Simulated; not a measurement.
# P2K4Be, a composed functional: a self-consistent calculation at fixed positions

Program: an electronic-structure code (development build), plane waves with its own PAW datasets. The cell is strained, with displaced atoms. It was generated, and needn't be a real material.

## Input

Lengths are in Å, energies in eV and positions fractional. Keys for the starting density, mixing and convergence are left out.

```yaml
crystal:
  lattice:
    - [5.540644, -0.003629, 0.05524]
    - [-2.773464, 4.793793, 0.004141]
    - [0.084909, -3.139667, 8.421744]
  atoms:
    - { symbol: P, position: [0.023421, 0.087164, 0.241123] }
    - { symbol: P, position: [0.945357, 0.822084, 0.759247] }
    - { symbol: K, position: [0.381044, 0.759323, 0.135227] }
    - { symbol: K, position: [0.595768, 0.229313, 0.88232] }
    - { symbol: K, position: [0.238296, 0.46452, 0.628353] }
    - { symbol: K, position: [0.799054, 0.562943, 0.371394] }
    - { symbol: Be, position: [0.020473, 0.027427, 0.018631] }
kpoints:
  mp_grid: { grid: [4, 4, 2], shift: [0.5, 0.5, 0.5] }
magnetization:
  spin_polarized: false
scf:
  occupations: { method: fermi_dirac, width: 0.0229 }
  lower_state_search: "off"
hamiltonian:
  pseudopotentials: { kind: paw }
  xc: { exchange: { rpw86: 0.5, pbe: 0.5 }, correlation: pbe }
basis:
  ecutwfc: 420
```

## Result

- Free energy: -7807.3584 eV per cell, -1115.3369 eV per atom (its zero depends on the PAW datasets)
- Energy extrapolated to zero smearing: -7807.3584 eV per cell
- Valence electrons: 48
- k-points at the start of the run: 16
- Spin: not polarised

Electrons near each atom are the smooth valence density's integral over a sphere (radii in Å: P 1.39, K 1.40, Be 1.31). The spheres may overlap, only waves up to 11 Å⁻¹ are summed, and the values aren't ionic charges.

| Atom | Electrons |
|---|---|
| P 1 | 4.53 |
| P 2 | 4.36 |
| K 3 | 7.86 |
| K 4 | 7.86 |
| K 5 | 7.85 |
| K 6 | 7.85 |
| Be 7 | 2.05 |

Long-wave Fourier components of the smooth valence density, as its integral over the cell times exp(-iG·r), in electrons:

| h k l | d, Å | Re | Im |
|---|---|---|---|
| 0 0 1 | 8.441 | 2.38 | -0.77 |
| 1 0 0 | 4.730 | 0.26 | -0.54 |
| 1 -1 0 | 4.706 | -0.65 | -1.47 |
| 0 1 -1 | 4.697 | 3.83 | 0.25 |
| 1 -1 1 | 4.503 | -5.05 | -0.58 |
| 0 1 0 | 4.501 | -5.75 | 2.22 |
| 1 0 -1 | 4.448 | -9.18 | 1.36 |
| 0 0 2 | 4.221 | -6.43 | -0.23 |
| 1 0 1 | 3.866 | -5.30 | -1.36 |
| 1 -1 -1 | 3.805 | -6.35 | -0.68 |
| 0 1 -2 | 3.797 | -10.1 | -2.92 |
| 0 1 1 | 3.504 | 16.3 | -2.17 |
| 1 -1 2 | 3.502 | 16.7 | -0.46 |
| 1 0 -2 | 3.441 | 14.3 | -0.31 |

This state isn't known to be the ground state.
